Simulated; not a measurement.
# Tl3Sm3Mg3, PBE: a self-consistent calculation at fixed positions

Program: an electronic-structure code (development build), plane waves with its own PAW datasets. The cell is strained, with displaced atoms. It was generated, and needn't be a real material.

## Input

Lengths are in Å, energies in eV and positions fractional. Keys for the starting density, mixing and convergence are left out.

```yaml
crystal:
  lattice:
    - [3.875598, 6.696698, 0.000733]
    - [-3.863881, 6.689934, -0.002655]
    - [0.002076, -0.00068, 4.747541]
  atoms:
    - { symbol: Tl, position: [0.31356, 0.345908, 0.465351], spin: 0.0 }
    - { symbol: Tl, position: [0.649298, 0.683535, 0.586378], spin: 0.0 }
    - { symbol: Tl, position: [0.992309, 0.008182, 0.939532], spin: 0.0 }
    - { symbol: Sm, position: [0.565568, 0.453371, 0.002847], spin: 5.0 }
    - { symbol: Sm, position: [0.413857, 0.99411, 0.932543], spin: -5.0 }
    - { symbol: Sm, position: [0.960022, 0.551773, 0.98034], spin: 5.0 }
    - { symbol: Mg, position: [0.205119, 0.753605, 0.521856], spin: 0.0 }
    - { symbol: Mg, position: [0.783882, 0.001924, 0.53899], spin: 0.0 }
    - { symbol: Mg, position: [0.022872, 0.195244, 0.487083], spin: 0.0 }
kpoints:
  mp_grid: { grid: [3, 3, 4], shift: [0.0, 0.0, 0.0] }
magnetization:
  spin_polarized: true
scf:
  occupations: { method: fermi_dirac }
hamiltonian:
  pseudopotentials: { kind: paw }
  xc: pbe
basis:
  ecutwfc: 420
```

## Result

- Free energy: -64838.1506 eV per cell, -7204.2390 eV per atom (its zero depends on the PAW datasets)
- Energy extrapolated to zero smearing: -64837.7514 eV per cell
- Valence electrons: 117
- k-points at the start of the run: 19
- Spin: collinear
- Total spin moment of the cell: about 5.8 μB

Electrons near each atom are the smooth valence density's integral over a sphere (radii in Å: Tl 1.40, Sm 1.40, Mg 1.40). The spheres may overlap, only waves up to 11 Å⁻¹ are summed, and the values aren't ionic charges. The spin moments are the program's own, from other spheres that don't overlap.

| Atom | Electrons | Spin moment, μB |
|---|---|---|
| Tl 1 | 11.41 | 0.01 |
| Tl 2 | 11.58 | -0.01 |
| Tl 3 | 11.55 | -0.01 |
| Sm 4 | 13.74 | 5.64 |
| Sm 5 | 13.80 | -5.57 |
| Sm 6 | 13.76 | 5.59 |
| Mg 7 | 8.99 | 0.00 |
| Mg 8 | 9.01 | 0.00 |
| Mg 9 | 9.00 | -0.01 |

Long-wave Fourier components of the smooth valence density, as its integral over the cell times exp(-iG·r), in electrons:

| h k l | d, Å | Re | Im |
|---|---|---|---|
| 1 0 0 | 6.705 | 2.58 | -0.07 |
| 0 1 0 | 6.695 | 0.19 | 1.80 |
| 1 1 0 | 6.693 | 0.61 | -6.20 |
| 0 0 1 | 4.747 | 1.19 | 15.5 |
| 1 0 1 | 3.876 | -8.06 | 4.32 |
| 0 1 -1 | 3.874 | 2.82 | -7.42 |
| 1 0 -1 | 3.874 | 0.90 | 6.24 |
| 1 1 -1 | 3.873 | -7.58 | -6.44 |
| 1 1 1 | 3.872 | 2.59 | -10.1 |
| 0 1 1 | 3.871 | -12.9 | 7.70 |
| 1 -1 0 | 3.870 | 13.4 | -1.15 |
| 2 1 0 | 3.869 | 8.37 | 4.78 |
| 1 2 0 | 3.863 | 10.1 | -2.67 |
| 2 0 0 | 3.353 | 13.5 | 1.96 |

This state isn't known to be the ground state. An open f shell has many self-consistent states, and a run often ends in a higher one.
